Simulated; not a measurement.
# O4Sr2Ru, PBE with spin-orbit coupling: a self-consistent calculation at fixed positions

Program: an electronic-structure code (development build), plane waves with its own PAW datasets. The cell is strained, with displaced atoms. It was generated, and needn't be a real material.

## Input

Lengths are in Å, energies in eV and positions fractional. Keys for the starting density, mixing and convergence are left out.

```yaml
crystal:
  lattice:
    - [-0.047945, 3.764324, -0.009759]
    - [3.871306, -0.047945, 0.089147]
    - [1.765491, 1.874193, -6.138468]
  atoms:
    - { symbol: O, position: [0.996921, 0.504944, 0.000812] }
    - { symbol: O, position: [0.50035, 0.000319, 0.008646] }
    - { symbol: Sr, position: [0.3562, 0.354774, 0.290459] }
    - { symbol: Sr, position: [0.652249, 0.642841, 0.704923] }
    - { symbol: Ru, position: [0.999327, 0.998301, 0.005686], spin: 2, spin_axis: [-0.01274, 0.99992, -0.00259] }
    - { symbol: O, position: [0.160192, 0.150267, 0.677545] }
    - { symbol: O, position: [0.840127, 0.835751, 0.326882] }
kpoints:
  mp_grid: { grid: [5, 5, 3], shift: [0.5, 0.0, 0.5] }
magnetization:
  noncollinear: true
  spin_orbit: true
scf:
  occupations: { method: methfessel_paxton, width: 0.0118 }
hamiltonian:
  pseudopotentials: { kind: paw_fr }
  xc: pbe
basis:
  ecutwfc: 420
```

## Result

- Free energy: -15244.0493 eV per cell, -2177.7213 eV per atom (its zero depends on the PAW datasets)
- Energy extrapolated to zero smearing: -15244.0493 eV per cell
- Valence electrons: 60
- k-points at the start of the run: 75
- Spin: spinor wavefunctions
- Total spin moment of the cell: about (0.0, 0.0, 0.4) μB

Electrons near each atom are the smooth valence density's integral over a sphere (radii in Å: O 0.95, Sr 1.40, Ru 1.40). The spheres may overlap, only waves up to 11 Å⁻¹ are summed, and the values aren't ionic charges. The spin moments are the program's own, under a smooth weight round each atom that overlaps its neighbours', so an atom can show some of a neighbour's spin and they needn't add up to the total.

| Atom | Electrons | Spin moment (x, y, z), μB |
|---|---|---|
| O 1 | 5.80 | 0.00, 0.00, 0.06 |
| O 2 | 5.84 | 0.00, 0.00, 0.06 |
| Sr 3 | 8.17 | 0.00, 0.00, 0.00 |
| Sr 4 | 8.16 | 0.00, 0.00, 0.00 |
| Ru 5 | 16.24 | 0.00, 0.00, 0.23 |
| O 6 | 5.67 | 0.00, 0.00, 0.03 |
| O 7 | 5.69 | 0.00, 0.00, 0.03 |

Long-wave Fourier components of the smooth valence density, as its integral over the cell times exp(-iG·r), in electrons:

| h k l | d, Å | Re | Im |
|---|---|---|---|
| 0 0 1 | 6.173 | 15.7 | -0.81 |
| 0 1 0 | 3.740 | 9.54 | 0.45 |
| 0 1 1 | 3.642 | 9.14 | -0.38 |
| 1 0 1 | 3.604 | 9.08 | 0.02 |
| 1 0 0 | 3.596 | 9.50 | 0.32 |
| 0 0 2 | 3.087 | 4.97 | -1.33 |
| 0 1 -1 | 2.886 | 8.50 | 0.20 |
| 1 0 2 | 2.783 | 8.07 | 0.19 |
| 1 0 -1 | 2.771 | 8.08 | -0.20 |
| 0 1 2 | 2.755 | 7.93 | -0.68 |
| 1 -1 0 | 2.731 | 17.1 | -0.94 |
| 1 1 1 | 2.664 | 16.5 | 0.34 |
| 1 -1 1 | 2.532 | -5.19 | -0.07 |
| 1 1 0 | 2.472 | -5.05 | 0.08 |

This state isn't known to be the ground state.
